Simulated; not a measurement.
# O8V4, revPBE: a self-consistent calculation at fixed positions

Program: an electronic-structure code (development build), plane waves with its own PAW datasets. The cell is strained, with displaced atoms. It was generated, and needn't be a real material.

## Input

Lengths are in Å, energies in eV and positions fractional. Keys for the starting density, mixing and convergence are left out.

```yaml
crystal:
  lattice:
    - [4.46964834, 2.82839328, 0.00039244]
    - [4.45305927, -2.80224744, -0.00680378]
    - [0.02651014, -0.0055907, -4.48200182]
  atoms:
    - { symbol: O, position: [0.13518848, 0.11771744, 0.22042443] }
    - { symbol: O, position: [0.86696068, 0.88345818, 0.78321244] }
    - { symbol: V, position: [0.26175807, 0.74528653, 0.99627131] }
    - { symbol: V, position: [0.73336396, 0.2728352, 0.99201185] }
    - { symbol: V, position: [0.24852436, 0.24128721, 0.4947578] }
    - { symbol: V, position: [0.75132479, 0.7653688, 0.49857315] }
    - { symbol: O, position: [0.36949289, 0.9000162, 0.69641278] }
    - { symbol: O, position: [0.10416144, 0.62715408, 0.3089806] }
    - { symbol: O, position: [0.63182854, 0.09212842, 0.30436013] }
    - { symbol: O, position: [0.90200049, 0.36081473, 0.69603474] }
    - { symbol: O, position: [0.62280123, 0.58666338, 0.20560505] }
    - { symbol: O, position: [0.40896536, 0.38897959, 0.78728672] }
kpoints:
  mp_grid: { grid: [4, 4, 4], shift: [0.5, 0.0, 0.0] }
magnetization:
  spin_polarized: false
scf:
  occupations: { method: fermi_dirac, width: 0.1497 }
  lower_state_search: "off"
hamiltonian:
  pseudopotentials: { kind: paw }
  xc: revpbe
basis:
  ecutwfc: 420
```

## Result

- Free energy: -16218.1788 eV per cell, -1351.5149 eV per atom (its zero depends on the PAW datasets)
- Energy extrapolated to zero smearing: -16217.9212 eV per cell
- Valence electrons: 100
- k-points at the start of the run: 32
- Spin: not polarised

Electrons near each atom are the smooth valence density's integral over a sphere (radii in Å: O 0.95, V 1.40). The spheres may overlap, only waves up to 11 Å⁻¹ are summed, and the values aren't ionic charges.

| Atom | Electrons |
|---|---|
| O 1 | 5.85 |
| O 2 | 5.82 |
| V 3 | 13.44 |
| V 4 | 14.01 |
| V 5 | 14.29 |
| V 6 | 14.26 |
| O 7 | 5.82 |
| O 8 | 5.78 |
| O 9 | 5.82 |
| O 10 | 5.80 |
| O 11 | 5.82 |
| O 12 | 5.81 |

Long-wave Fourier components of the smooth valence density, as its integral over the cell times exp(-iG·r), in electrons:

| h k l | d, Å | Re | Im |
|---|---|---|---|
| 1 0 0 | 4.774 | -1.56 | 0.61 |
| 0 1 0 | 4.749 | 0.66 | -0.67 |
| 0 0 1 | 4.482 | -2.46 | 0.43 |
| 1 1 0 | 4.461 | 0.33 | -0.53 |
| 1 0 1 | 3.270 | -3.31 | -0.07 |
| 0 1 1 | 3.269 | -3.22 | 0.48 |
| 1 0 -1 | 3.265 | -2.46 | 0.98 |
| 0 1 -1 | 3.250 | -4.49 | -0.27 |
| 1 1 1 | 3.172 | 34.8 | 0.33 |
| 1 1 -1 | 3.151 | 35.4 | -2.96 |
| 1 -1 0 | 2.815 | 0.43 | -1.61 |
| 2 1 0 | 2.636 | -6.86 | -0.31 |
| 1 2 0 | 2.623 | -8.36 | 0.32 |
| 2 0 0 | 2.387 | -24.7 | -0.84 |

This state isn't known to be the ground state.
